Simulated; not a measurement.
# Ca4Cl6Li2H2, a composed functional: a self-consistent calculation at fixed positions

Program: an electronic-structure code (development build), plane waves with its own PAW datasets. The cell is a known structure type with other elements put in, then strained and with its atoms displaced. It was generated, and needn't be a real material.

## Input

Lengths are in Å, energies in eV and positions fractional. Keys for the starting density, mixing and convergence are left out.

```yaml
crystal:
  lattice:
    - [7.910081, 0.0443, 0.207673]
    - [0.0443, 7.983331, 0.117824]
    - [0.114184, 0.064783, 4.474007]
  atoms:
    - { symbol: Ca, position: [0.178889, 0.678833, 0.509018] }
    - { symbol: Ca, position: [0.321062, 0.179252, 0.503685] }
    - { symbol: Ca, position: [0.821786, 0.329469, 0.49733] }
    - { symbol: Ca, position: [0.682213, 0.820809, 0.484178] }
    - { symbol: Cl, position: [0.639813, 0.144106, 0.005871] }
    - { symbol: Cl, position: [0.859692, 0.635143, 0.996884] }
    - { symbol: Cl, position: [0.360382, 0.858367, 0.99164] }
    - { symbol: Cl, position: [0.139138, 0.362331, 0.002506] }
    - { symbol: Cl, position: [0.997255, 0.498336, 0.010457] }
    - { symbol: Cl, position: [0.508402, 0.000914, 0.009603] }
    - { symbol: Li, position: [0.000137, 0.00182, 0.989841] }
    - { symbol: Li, position: [0.502322, 0.505037, 0.00504] }
    - { symbol: H, position: [0.995013, 0.999065, 0.510517] }
    - { symbol: H, position: [0.497342, 0.497762, 0.500334] }
kpoints:
  mp_grid: { grid: [3, 3, 4], shift: [0.0, 0.0, 0.5] }
magnetization:
  spin_polarized: false
scf:
  occupations: { method: fermi_dirac, width: 0.0118 }
  lower_state_search: "off"
hamiltonian:
  pseudopotentials: { kind: paw }
  xc: { exchange: r2scan, correlation: pbe }
basis:
  ecutwfc: 500
```

## Result

- Free energy: -14205.0398 eV per cell, -1014.6457 eV per atom (its zero depends on the PAW datasets)
- Energy extrapolated to zero smearing: -14205.0369 eV per cell
- Valence electrons: 90
- k-points at the start of the run: 18
- Spin: not polarised

Electrons near each atom are the smooth valence density's integral over a sphere (radii in Å: Ca 1.40, Cl 1.28, Li 1.40, H 0.66). The spheres may overlap, only waves up to 11 Å⁻¹ are summed, and the values aren't ionic charges.

| Atom | Electrons |
|---|---|
| Ca 1 | 8.38 |
| Ca 2 | 8.38 |
| Ca 3 | 8.39 |
| Ca 4 | 8.39 |
| Cl 5 | 7.38 |
| Cl 6 | 7.44 |
| Cl 7 | 7.13 |
| Cl 8 | 7.39 |
| Cl 9 | 8.89 |
| Cl 10 | 8.52 |
| Li 11 | 2.39 |
| Li 12 | 2.38 |
| H 13 | 0.57 |
| H 14 | 0.57 |

Long-wave Fourier components of the smooth valence density, as its integral over the cell times exp(-iG·r), in electrons:

| h k l | d, Å | Re | Im |
|---|---|---|---|
| 0 1 0 | 7.981 | -0.85 | 0.04 |
| 1 0 0 | 7.902 | 0.24 | 0.59 |
| 1 1 0 | 5.643 | -20.2 | -0.15 |
| 1 -1 0 | 5.587 | -20.0 | -0.27 |
| 0 0 1 | 4.468 | 3.91 | -0.67 |
| 0 2 0 | 3.990 | -4.72 | 0.37 |
| 1 0 1 | 3.978 | 1.23 | 0.85 |
| 2 0 0 | 3.951 | -5.44 | -0.09 |
| 0 1 1 | 3.947 | -0.03 | -0.22 |
| 0 1 -1 | 3.852 | 0.17 | -0.22 |
| 1 0 -1 | 3.806 | -1.54 | -0.21 |
| 1 1 1 | 3.605 | -7.94 | 1.23 |
| 1 2 0 | 3.576 | -4.69 | 1.31 |
| 2 1 0 | 3.555 | 4.84 | -1.04 |

This state isn't known to be the ground state.
